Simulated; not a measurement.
# MnCl2, PBE: a self-consistent calculation at fixed positions

Program: an electronic-structure code (development build), plane waves with its own PAW datasets. The cell is a known structure type with other elements put in, at an estimated volume. It was generated, and needn't be a real material.

## Input

Lengths are in Å, energies in eV and positions fractional. Keys for the starting density, mixing and convergence are left out.

```yaml
crystal:
  lattice:
    - [0.0, 3.32740425, 0.0]
    - [3.48109278, -1.66370213, 0.0]
    - [0.18570786, 1.66370213, -5.82344572]
  atoms:
    - { symbol: Mn, position: [0.0, 0.0, 0.0], spin: 4.5, spin_axis: [1.0, 0.0, 0.0] }
    - { symbol: Cl, position: [0.5048, 0.7802, 0.7706] }
    - { symbol: Cl, position: [0.4952, 0.2198, 0.2294] }
kpoints:
  mp_grid: { grid: [6, 5, 3], shift: [0.5, 0.0, 0.0] }
magnetization:
  noncollinear: true
  spin_orbit: false
  spin_spiral: { q: [-0.327, -0.115, 0.19] }
scf:
  occupations: { method: cold, width: 0.1189 }
hamiltonian:
  pseudopotentials: { kind: paw }
  xc: pbe
basis:
  ecutwfc: 420
```

## Result

- Free energy: -6060.4233 eV per cell, -2020.1411 eV per atom (its zero depends on the PAW datasets)
- Energy extrapolated to zero smearing: -6060.4233 eV per cell
- Valence electrons: 29
- k-points at the start of the run: 45
- Spin: spinor wavefunctions

Electrons near each atom are the smooth valence density's integral over a sphere (radii in Å: Mn 1.40, Cl 1.28). The spheres may overlap, only waves up to 11 Å⁻¹ are summed, and the values aren't ionic charges. The spin moments are the program's own, under a smooth weight round each atom that overlaps its neighbours', so an atom can show some of a neighbour's spin and they needn't add up to the total. Each is in the spiral's frame at its atom.

| Atom | Electrons | Spin moment (x, y, z), μB |
|---|---|---|
| Mn 1 | 14.38 | 4.04, 0.00, 0.00 |
| Cl 2 | 6.35 | 0.10, 0.04, 0.00 |
| Cl 3 | 6.35 | 0.10, -0.04, 0.00 |

Long-wave Fourier components of the smooth valence density, as the integral over the cell of the density times exp(-iG·r), in electrons:

| h k l | d, Å | Re | Im |
|---|---|---|---|
| 0 0 1 | 5.823 | 14.7 | 0.00 |
| 0 1 0 | 3.479 | 12.8 | 0.00 |
| 0 1 1 | 3.030 | 3.63 | 0.00 |
| 0 1 -1 | 2.946 | 17.1 | 0.00 |
| 1 0 1 | 2.917 | 9.00 | 0.00 |
| 1 -1 0 | 2.917 | 9.00 | 0.00 |
| 0 0 2 | 2.912 | 3.71 | 0.00 |
| 1 0 0 | 2.897 | 3.41 | 0.00 |
| 1 -1 1 | 2.897 | 3.40 | 0.00 |
| 1 0 2 | 2.391 | 13.3 | 0.00 |
| 1 -1 -1 | 2.391 | 13.3 | 0.00 |
| 1 0 -1 | 2.359 | 8.28 | 0.00 |
| 1 -1 2 | 2.359 | 8.28 | 0.00 |
| 0 1 2 | 2.269 | 6.53 | 0.00 |

This state isn't known to be the ground state.
